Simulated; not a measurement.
# Tl2Ti4O8, a composed functional: a self-consistent calculation at fixed positions

Program: an electronic-structure code (development build), plane waves with its own PAW datasets. The cell is a known structure type with other elements put in, then strained and with its atoms displaced. It was generated, and needn't be a real material.

## Input

Lengths are in Å, energies in eV and positions fractional. Keys for the starting density, mixing and convergence are left out.

```yaml
crystal:
  lattice:
    - [0.004286, 4.496453, 4.500685]
    - [4.519509, -0.00157, 4.506541]
    - [4.521648, 4.504448, -0.003709]
  atoms:
    - { symbol: Tl, position: [0.121566, 0.120253, 0.123487] }
    - { symbol: Tl, position: [0.879517, 0.871456, 0.865752] }
    - { symbol: Ti, position: [0.493626, 0.507901, 0.505812] }
    - { symbol: Ti, position: [0.002003, 0.509811, 0.49245] }
    - { symbol: Ti, position: [0.508589, 0.502686, 0.988255] }
    - { symbol: Ti, position: [0.490732, 0.996478, 0.510287] }
    - { symbol: O, position: [0.272533, 0.255099, 0.275678] }
    - { symbol: O, position: [0.295618, 0.747961, 0.731624] }
    - { symbol: O, position: [0.267236, 0.264057, 0.693655] }
    - { symbol: O, position: [0.744086, 0.307745, 0.716587] }
    - { symbol: O, position: [0.69866, 0.279939, 0.264173] }
    - { symbol: O, position: [0.729043, 0.74134, 0.726721] }
    - { symbol: O, position: [0.259198, 0.705557, 0.260105] }
    - { symbol: O, position: [0.731974, 0.725945, 0.301434] }
kpoints:
  mp_grid: { grid: [4, 4, 4], shift: [0.5, 0.5, 0.5] }
magnetization:
  spin_polarized: false
scf:
  occupations: { method: methfessel_paxton, width: 0.0696 }
  lower_state_search: "off"
hamiltonian:
  pseudopotentials: { kind: paw }
  xc: { exchange: { b88: 0.61, slater: 0.39 }, correlation: pbe }
basis:
  ecutwfc: 420
```

## Result

- Free energy: -37025.2949 eV per cell, -2644.6639 eV per atom (its zero depends on the PAW datasets)
- Energy extrapolated to zero smearing: -37025.2945 eV per cell
- Valence electrons: 122
- k-points at the start of the run: 32
- Spin: not polarised

Electrons near each atom are the smooth valence density's integral over a sphere (radii in Å: Tl 1.40, Ti 1.40, O 0.95). The spheres may overlap, only waves up to 11 Å⁻¹ are summed, and the values aren't ionic charges.

| Atom | Electrons |
|---|---|
| Tl 1 | 11.49 |
| Tl 2 | 11.49 |
| Ti 3 | 11.13 |
| Ti 4 | 11.21 |
| Ti 5 | 11.08 |
| Ti 6 | 11.28 |
| O 7 | 5.63 |
| O 8 | 5.69 |
| O 9 | 5.66 |
| O 10 | 5.65 |
| O 11 | 5.63 |
| O 12 | 5.68 |
| O 13 | 5.66 |
| O 14 | 5.65 |

Long-wave Fourier components of the smooth valence density, as its integral over the cell times exp(-iG·r), in electrons:

| h k l | d, Å | Re | Im |
|---|---|---|---|
| 0 0 1 | 5.211 | -13.3 | 1.50 |
| 0 1 0 | 5.208 | -11.2 | 1.98 |
| 1 1 1 | 5.205 | 12.4 | -0.40 |
| 1 0 0 | 5.199 | -11.1 | -0.63 |
| 0 1 1 | 4.518 | -0.39 | 0.50 |
| 1 1 0 | 4.505 | 0.36 | -2.49 |
| 1 0 1 | 4.501 | 0.17 | -0.55 |
| 1 1 2 | 3.191 | -16.8 | -1.15 |
| 1 2 1 | 3.191 | -16.3 | -0.34 |
| 1 0 -1 | 3.190 | 16.4 | 1.70 |
| 0 1 -1 | 3.188 | 16.7 | -0.96 |
| 1 -1 0 | 3.187 | 16.2 | -2.26 |
| 2 1 1 | 3.181 | -16.5 | -2.28 |
| 0 1 2 | 2.724 | -20.9 | -2.25 |

This state isn't known to be the ground state.
